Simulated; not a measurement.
# Ge2H8, PBEsol: a self-consistent calculation at fixed positions

Program: an electronic-structure code (development build), plane waves with its own PAW datasets. The cell is a known structure type with other elements put in, at an estimated volume. It was generated, and needn't be a real material.

## Input

Lengths are in Å, energies in eV and positions fractional. Keys for the starting density, mixing and convergence are left out.

```yaml
crystal:
  lattice:
    - [0.0, 4.25218, 0.0]
    - [4.14906, -2.12609, 0.0]
    - [-0.143244, 2.12609, -7.141737]
  atoms:
    - { symbol: Ge, position: [0.9258, 0.75, 0.75] }
    - { symbol: Ge, position: [0.0742, 0.25, 0.25] }
    - { symbol: H, position: [0.9698, 0.4509, 0.8035] }
    - { symbol: H, position: [0.3224, 0.0491, 0.6965] }
    - { symbol: H, position: [0.0302, 0.5491, 0.1965] }
    - { symbol: H, position: [0.6776, 0.9509, 0.3035] }
    - { symbol: H, position: [0.7493, 0.6467, 0.5765] }
    - { symbol: H, position: [0.6791, 0.8533, 0.9235] }
    - { symbol: H, position: [0.2507, 0.3533, 0.4235] }
    - { symbol: H, position: [0.3209, 0.1467, 0.0765] }
kpoints:
  mp_grid: { grid: [5, 4, 3], shift: [0.0, 0.5, 0.0] }
magnetization:
  spin_polarized: false
scf:
  occupations: { method: fermi_dirac }
  lower_state_search: "off"
hamiltonian:
  pseudopotentials: { kind: paw }
  xc: pbesol
basis:
  ecutwfc: 420
```

## Result

- Free energy: -8630.6247 eV per cell, -863.0625 eV per atom (its zero depends on the PAW datasets)
- Energy extrapolated to zero smearing: -8630.6247 eV per cell
- Valence electrons: 36
- k-points at the start of the run: 30
- Spin: not polarised

Electrons near each atom are the smooth valence density's integral over a sphere (radii in Å: Ge 1.40, H 0.66). The spheres may overlap, only waves up to 11 Å⁻¹ are summed, and the values aren't ionic charges.

| Atom | Electrons |
|---|---|
| Ge 1 | 13.38 |
| Ge 2 | 13.38 |
| H 3 | 0.64 |
| H 4 | 0.64 |
| H 5 | 0.64 |
| H 6 | 0.64 |
| H 7 | 0.65 |
| H 8 | 0.65 |
| H 9 | 0.65 |
| H 10 | 0.65 |

Long-wave Fourier components of the smooth valence density, as its integral over the cell times exp(-iG·r), in electrons:

| h k l | d, Å | Re | Im |
|---|---|---|---|
| 1 0 0 | 3.666 | 19.3 | 0.00 |
| 1 -1 1 | 3.666 | 19.3 | 0.00 |
| 1 0 1 | 3.650 | -9.76 | 0.00 |
| 1 -1 0 | 3.650 | 9.76 | 0.00 |
| 0 1 -1 | 3.619 | 22.2 | 0.00 |
| 0 0 2 | 3.571 | -21.8 | 0.00 |
| 0 1 1 | 3.556 | -20.8 | 0.00 |
| 1 0 -1 | 2.976 | 9.02 | 0.00 |
| 1 -1 2 | 2.976 | -9.02 | 0.00 |
| 1 0 2 | 2.949 | -18.8 | 0.00 |
| 1 -1 -1 | 2.949 | -18.8 | 0.00 |
| 1 1 0 | 2.295 | -10.9 | 0.00 |
| 1 -2 1 | 2.295 | 10.9 | 0.00 |
| 1 0 -2 | 2.290 | -14.5 | 0.00 |

This state isn't known to be the ground state.
